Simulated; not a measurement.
# La3Rh4Be4, PBE: a self-consistent calculation at fixed positions

Program: an electronic-structure code (development build), plane waves with its own PAW datasets. The cell is a crystal's, with a point defect. It was generated, and needn't be a real material.

## Input

Lengths are in Å, energies in eV and positions fractional. Keys for the starting density, mixing and convergence are left out.

```yaml
crystal:
  lattice:
    - [7.054876, -0.091999, -0.075312]
    - [-0.056144, 4.285733, 0.051688]
    - [-0.087922, 0.098879, 7.883386]
  atoms:
    - { symbol: La, position: [0.03708, 0.257448, 0.694592] }
    - { symbol: La, position: [0.46507, 0.773805, 0.171974] }
    - { symbol: La, position: [0.958451, 0.745064, 0.318436] }
    - { symbol: Rh, position: [0.267929, 0.233309, 0.38343] }
    - { symbol: Rh, position: [0.238556, 0.756794, 0.878083] }
    - { symbol: Rh, position: [0.747012, 0.227256, 0.127523] }
    - { symbol: Rh, position: [0.749063, 0.769375, 0.615773] }
    - { symbol: Be, position: [0.135664, 0.23596, 0.048908] }
    - { symbol: Be, position: [0.371134, 0.744746, 0.565747] }
    - { symbol: Be, position: [0.634412, 0.262508, 0.444239] }
    - { symbol: Be, position: [0.869414, 0.74903, 0.942293] }
kpoints:
  mp_grid: { grid: [3, 4, 3], shift: [0.5, 0.0, 0.5] }
magnetization:
  spin_polarized: false
scf:
  occupations: { method: fermi_dirac }
  lower_state_search: "off"
hamiltonian:
  pseudopotentials: { kind: paw }
  xc: pbe
basis:
  ecutwfc: 420
```

## Result

- Free energy: -44733.6604 eV per cell, -4066.6964 eV per atom (its zero depends on the PAW datasets)
- Energy extrapolated to zero smearing: -44733.5693 eV per cell
- Valence electrons: 109
- k-points at the start of the run: 19
- Spin: not polarised

Electrons near each atom are the smooth valence density's integral over a sphere (radii in Å: La 1.40, Rh 1.40, Be 1.31). The spheres may overlap, only waves up to 11 Å⁻¹ are summed, and the values aren't ionic charges.

| Atom | Electrons |
|---|---|
| La 1 | 8.31 |
| La 2 | 8.32 |
| La 3 | 8.33 |
| Rh 4 | 16.20 |
| Rh 5 | 16.17 |
| Rh 6 | 16.18 |
| Rh 7 | 16.14 |
| Be 8 | 1.53 |
| Be 9 | 1.44 |
| Be 10 | 1.51 |
| Be 11 | 1.48 |

Long-wave Fourier components of the smooth valence density, as its integral over the cell times exp(-iG·r), in electrons:

| h k l | d, Å | Re | Im |
|---|---|---|---|
| 0 0 1 | 7.880 | -3.78 | -8.15 |
| 1 0 0 | 7.052 | 7.54 | -1.52 |
| 1 0 -1 | 5.312 | -7.18 | -10.4 |
| 1 0 1 | 5.200 | -0.66 | 7.08 |
| 0 1 0 | 4.284 | 6.02 | 6.37 |
| 0 0 2 | 3.940 | -5.93 | -4.09 |
| 0 1 1 | 3.802 | -20.3 | 0.89 |
| 0 1 -1 | 3.726 | 20.6 | 4.12 |
| 1 -1 0 | 3.704 | 0.23 | 3.92 |
| 1 1 0 | 3.620 | -2.57 | -1.36 |
| 2 0 0 | 3.526 | -34.6 | 2.76 |
| 1 0 -2 | 3.471 | -47.7 | -4.57 |
| 1 0 2 | 3.409 | 39.1 | 4.24 |
| 1 -1 -1 | 3.394 | -28.1 | 1.54 |

This state isn't known to be the ground state.
